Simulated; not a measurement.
# Al2, HSE06: a self-consistent calculation at fixed positions

Program: an electronic-structure code (development build), plane waves with its own PAW datasets. The system is an isolated atom, molecule or cluster in a periodic box.

## Input

Lengths are in Å, energies in eV and positions fractional. Keys for the starting density, mixing and convergence are left out.

```yaml
crystal:
  lattice:
    - [11.608106, 0.0, 0.0]
    - [0.0, 11.608106, 0.0]
    - [0.0, 0.0, 11.608106]
  atoms:
    - { symbol: Al, position: [0.5, 0.5, 0.395807195], spin: 1.0 }
    - { symbol: Al, position: [0.5, 0.5, 0.604192805], spin: 1.0 }
kpoints:
  mp_grid: { grid: [1, 1, 1], shift: [0, 0, 0] }
magnetization:
  spin_polarized: true
scf:
  occupations: { method: fermi_dirac }
hamiltonian:
  pseudopotentials: { kind: paw }
  xc: hse06
basis:
  ecutwfc: 420
```

## Result

- Free energy: -1070.3452 eV per cell, -535.1726 eV per atom (its zero depends on the PAW datasets)
- Valence electrons: 6
- k-points at the start of the run: 1
- Spin: collinear
- Total spin moment of the cell: about 2.0 μB

Electrons near each atom are the smooth valence density's integral over a sphere (radii in Å: Al 1.40). The spheres may overlap, only waves up to 11 Å⁻¹ are summed, and the values aren't ionic charges. The spin moments are the program's own, from other spheres that don't overlap.

| Atom | Electrons | Spin moment, μB |
|---|---|---|
| Al 1 | 1.69 | 0.17 |
| Al 2 | 1.69 | 0.17 |

Long-wave Fourier components of the smooth valence density, as its integral over the cell times exp(-iG·r), in electrons:

| h k l | d, Å | Re | Im |
|---|---|---|---|
| 0 0 1 | 11.608 | -4.37 | 0.00 |
| 0 1 0 | 11.608 | -5.28 | 0.00 |
| 1 0 0 | 11.608 | -5.28 | 0.00 |
| 0 1 1 | 8.208 | 3.84 | 0.00 |
| 0 1 -1 | 8.208 | 3.84 | 0.00 |
| 1 0 1 | 8.208 | 3.84 | 0.00 |
| 1 0 -1 | 8.208 | 3.84 | 0.00 |
| 1 1 0 | 8.208 | 4.64 | 0.00 |
| 1 -1 0 | 8.208 | 4.64 | 0.00 |
| 1 1 1 | 6.702 | -3.38 | 0.00 |
| 1 1 -1 | 6.702 | -3.38 | 0.00 |
| 1 -1 1 | 6.702 | -3.38 | 0.00 |
| 1 -1 -1 | 6.702 | -3.38 | 0.00 |
| 0 0 2 | 5.804 | 1.32 | 0.00 |

This state isn't known to be the ground state.
